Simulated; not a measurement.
# HfBa2Cu2S5, PBE +U: a self-consistent calculation at fixed positions

Program: an electronic-structure code (development build), plane waves with its own PAW datasets. The cell is a known structure type with other elements put in, then strained and with its atoms displaced. It was generated, and needn't be a real material.

## Input

Lengths are in Å, energies in eV and positions fractional. Keys for the starting density, mixing and convergence are left out.

```yaml
crystal:
  lattice:
    - [0.001352, 4.074998, 0.002113]
    - [6.693523, -2.035272, -0.004928]
    - [-2.656019, 2.032293, -8.31448]
  atoms:
    - { symbol: Hf, position: [0.990672, 0.008715, 0.015476] }
    - { symbol: Ba, position: [0.175869, 0.627312, 0.2919] }
    - { symbol: Ba, position: [0.80565, 0.339077, 0.701232] }
    - { symbol: Cu, position: [0.546759, 0.817347, 0.704484], spin: 1.0 }
    - { symbol: Cu, position: [0.451116, 0.197258, 0.313163], spin: 1.0 }
    - { symbol: S, position: [0.128322, 0.980199, 0.672258] }
    - { symbol: S, position: [0.824874, 0.024589, 0.338363] }
    - { symbol: S, position: [0.397564, 0.712681, 0.92502] }
    - { symbol: S, position: [0.615145, 0.303056, 0.061514] }
    - { symbol: S, position: [0.481784, 0.511294, 0.503255] }
kpoints:
  mp_grid: { grid: [5, 3, 2], shift: [0.0, 0.0, 0.0] }
magnetization:
  spin_polarized: true
scf:
  occupations: { method: methfessel_paxton, width: 0.246 }
hamiltonian:
  pseudopotentials: { kind: paw }
  xc: pbe
  hubbard:
    projectors: all-electron-ortho-atomic
    sites: [{ species: Cu, l: d, u_eff: 6.6 }]
    double_counting: amf
basis:
  ecutwfc: 420
```

## Result

- Free energy: -45394.2017 eV per cell, -4539.4202 eV per atom (its zero depends on the PAW datasets)
- Energy extrapolated to zero smearing: -45394.2061 eV per cell
- Valence electrons: 114
- k-points at the start of the run: 16
- Spin: collinear, with every site's spin moment under 0.01 μB

Electrons near each atom are the smooth valence density's integral over a sphere (radii in Å: Hf 1.40, Ba 1.40, Cu 1.40, S 1.32). The spheres may overlap, only waves up to 11 Å⁻¹ are summed, and the values aren't ionic charges.

| Atom | Electrons |
|---|---|
| Hf 1 | 23.57 |
| Ba 2 | 7.39 |
| Ba 3 | 7.39 |
| Cu 4 | 18.79 |
| Cu 5 | 18.65 |
| S 6 | 5.35 |
| S 7 | 5.34 |
| S 8 | 5.37 |
| S 9 | 5.33 |
| S 10 | 5.53 |

Long-wave Fourier components of the smooth valence density, as its integral over the cell times exp(-iG·r), in electrons:

| h k l | d, Å | Re | Im |
|---|---|---|---|
| 0 0 1 | 8.317 | 6.13 | -1.04 |
| 0 1 0 | 6.378 | 29.1 | -2.50 |
| 0 1 -1 | 6.021 | 43.6 | 0.04 |
| 0 1 1 | 4.450 | -7.88 | 1.51 |
| 0 0 2 | 4.159 | -9.07 | -1.02 |
| 0 1 -2 | 4.099 | -2.88 | 0.96 |
| 1 0 0 | 3.861 | -12.1 | 1.61 |
| 1 -1 1 | 3.859 | -9.50 | -0.08 |
| 1 -1 0 | 3.706 | 11.7 | 3.67 |
| 1 0 1 | 3.705 | 14.7 | -0.84 |
| 0 2 -1 | 3.336 | 42.5 | 1.60 |
| 1 0 -1 | 3.330 | 33.5 | 4.00 |
| 1 -1 2 | 3.326 | 35.6 | -3.41 |
| 0 2 0 | 3.189 | -1.91 | -0.47 |

This state isn't known to be the ground state.
